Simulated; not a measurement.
# VF6Cs2Tl, PBE: a self-consistent calculation at fixed positions

Program: an electronic-structure code (development build), plane waves with its own PAW datasets. The cell is disordered. It was generated, and needn't be a real material.

## Input

Lengths are in Å, energies in eV and positions fractional. Keys for the starting density, mixing and convergence are left out.

```yaml
crystal:
  lattice:
    - [6.472403, 0.570062, -0.087105]
    - [0.075002, 7.018097, -0.482186]
    - [-0.231714, -1.230998, 4.98242]
  atoms:
    - { symbol: V, position: [0.486093, 0.128375, 0.41697] }
    - { symbol: F, position: [0.3088, 0.34964, 0.068743] }
    - { symbol: F, position: [0.182727, 0.937273, 0.94376] }
    - { symbol: F, position: [0.173474, 0.668365, 0.115319] }
    - { symbol: F, position: [0.320276, 0.465149, 0.428143] }
    - { symbol: F, position: [0.346917, 0.096776, 0.864116] }
    - { symbol: F, position: [0.376622, 0.693625, 0.373925] }
    - { symbol: Cs, position: [0.989226, 0.276363, 0.607373] }
    - { symbol: Cs, position: [0.739747, 0.844501, 0.833681] }
    - { symbol: Tl, position: [0.663859, 0.49047, 0.170686] }
kpoints:
  mp_grid: { grid: [3, 3, 4], shift: [0.5, 0.5, 0.0] }
magnetization:
  spin_polarized: false
scf:
  occupations: { method: fermi_dirac }
  lower_state_search: "off"
hamiltonian:
  pseudopotentials: { kind: paw }
  xc: pbe
basis:
  ecutwfc: 420
```

## Result

- Free energy: -30533.5351 eV per cell, -3053.3535 eV per atom (its zero depends on the PAW datasets)
- Energy extrapolated to zero smearing: -30533.2350 eV per cell
- Valence electrons: 86
- k-points at the start of the run: 19
- Spin: not polarised

Electrons near each atom are the smooth valence density's integral over a sphere (radii in Å: V 1.40, F 0.96, Cs 1.40, Tl 1.40). The spheres may overlap, only waves up to 11 Å⁻¹ are summed, and the values aren't ionic charges.

| Atom | Electrons |
|---|---|
| V 1 | 11.44 |
| F 2 | 6.59 |
| F 3 | 6.56 |
| F 4 | 6.54 |
| F 5 | 6.60 |
| F 6 | 6.58 |
| F 7 | 6.60 |
| Cs 8 | 6.70 |
| Cs 9 | 6.69 |
| Tl 10 | 11.20 |

Long-wave Fourier components of the smooth valence density, as its integral over the cell times exp(-iG·r), in electrons:

| h k l | d, Å | Re | Im |
|---|---|---|---|
| 0 1 0 | 6.677 | -4.84 | -5.92 |
| 1 0 0 | 6.458 | -18.6 | -19.0 |
| 0 0 1 | 4.885 | 4.68 | -12.7 |
| 1 1 0 | 4.836 | -1.61 | 3.81 |
| 0 1 -1 | 4.667 | -0.51 | -11.6 |
| 1 -1 0 | 4.469 | 1.87 | -8.15 |
| 1 0 -1 | 3.996 | 11.8 | -16.3 |
| 1 1 -1 | 3.985 | -5.09 | 7.90 |
| 1 0 1 | 3.803 | 4.89 | 8.84 |
| 1 -1 1 | 3.608 | 6.90 | -11.5 |
| 0 1 1 | 3.476 | 4.12 | 24.9 |
| 0 2 0 | 3.338 | 4.37 | -5.33 |
| 0 2 -1 | 3.248 | 12.5 | 13.7 |
| 2 0 0 | 3.229 | -11.7 | 4.93 |

This state isn't known to be the ground state.
